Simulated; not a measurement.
# EuPtGe3, PBE +U: a self-consistent calculation at fixed positions

Program: an electronic-structure code (development build), plane waves with its own PAW datasets. The cell is strained, with displaced atoms. It was generated, and needn't be a real material.

## Input

Lengths are in Å, energies in eV and positions fractional. Keys for the starting density, mixing and convergence are left out.

```yaml
crystal:
  lattice:
    - [-0.012951, 4.494634, -0.009932]
    - [4.499053, -0.012951, -0.02986]
    - [2.276711, 2.252037, -5.121573]
  atoms:
    - { symbol: Eu, position: [0.003555, 0.009826, 0.012127] }
    - { symbol: Pt, position: [0.631568, 0.689227, 0.67727] }
    - { symbol: Ge, position: [0.394042, 0.423067, 0.19956] }
    - { symbol: Ge, position: [0.799124, 0.262765, 0.446576] }
    - { symbol: Ge, position: [0.30966, 0.658882, 0.495951] }
kpoints:
  mp_grid: { grid: [5, 5, 4], shift: [0.0, 0.0, 0.5] }
magnetization:
  spin_polarized: true
scf:
  occupations: { method: fermi_dirac }
hamiltonian:
  pseudopotentials: { kind: paw }
  xc: pbe
  hubbard:
    projectors: all-electron-ortho-atomic
    sites: [{ species: Eu, l: f, u_eff: 4.52 }]
basis:
  ecutwfc: 420
```

## Result

- Free energy: -34175.8076 eV per cell, -6835.1615 eV per atom (its zero depends on the PAW datasets)
- Energy extrapolated to zero smearing: -34175.7815 eV per cell
- Valence electrons: 77
- k-points at the start of the run: 50
- Spin: collinear
- Total spin moment of the cell: about 7.0 μB

Electrons near each atom are the smooth valence density's integral over a sphere (radii in Å: Eu 1.40, Pt 1.40, Ge 1.40). The spheres may overlap, only waves up to 11 Å⁻¹ are summed, and the values aren't ionic charges. The spin moments are the program's own, from other spheres that don't overlap.

| Atom | Electrons | Spin moment, μB |
|---|---|---|
| Eu 1 | 14.89 | 6.87 |
| Pt 2 | 17.26 | -0.01 |
| Ge 3 | 13.14 | -0.01 |
| Ge 4 | 13.16 | -0.01 |
| Ge 5 | 13.47 | -0.01 |

Eigenvalues of the Hubbard occupation matrices (spin up; spin down):

- Eu 1 4f: 0.98 0.98 0.99 0.99 0.99 0.99 0.99; 0.00 0.00 0.00 0.00 0.00 0.00 0.00

Long-wave Fourier components of the smooth valence density, as its integral over the cell times exp(-iG·r), in electrons:

| h k l | d, Å | Re | Im |
|---|---|---|---|
| 0 0 1 | 5.101 | -12.8 | -3.31 |
| 0 1 1 | 4.137 | -1.62 | -2.46 |
| 1 0 1 | 4.120 | 2.02 | -8.39 |
| 1 0 0 | 4.106 | -6.60 | 3.05 |
| 0 1 0 | 4.096 | -9.81 | 4.94 |
| 1 -1 0 | 3.189 | 15.2 | 16.7 |
| 1 1 1 | 3.170 | 11.7 | -4.21 |
| 0 1 2 | 2.730 | 22.0 | 3.49 |
| 1 0 2 | 2.718 | 14.9 | 8.05 |
| 1 -1 -1 | 2.712 | 21.9 | -12.0 |
| 1 1 2 | 2.708 | 23.6 | 2.49 |
| 1 0 -1 | 2.706 | 19.4 | -4.19 |
| 1 -1 1 | 2.696 | 20.5 | -7.99 |
| 0 1 -1 | 2.696 | 28.4 | -9.07 |

This state isn't known to be the ground state.
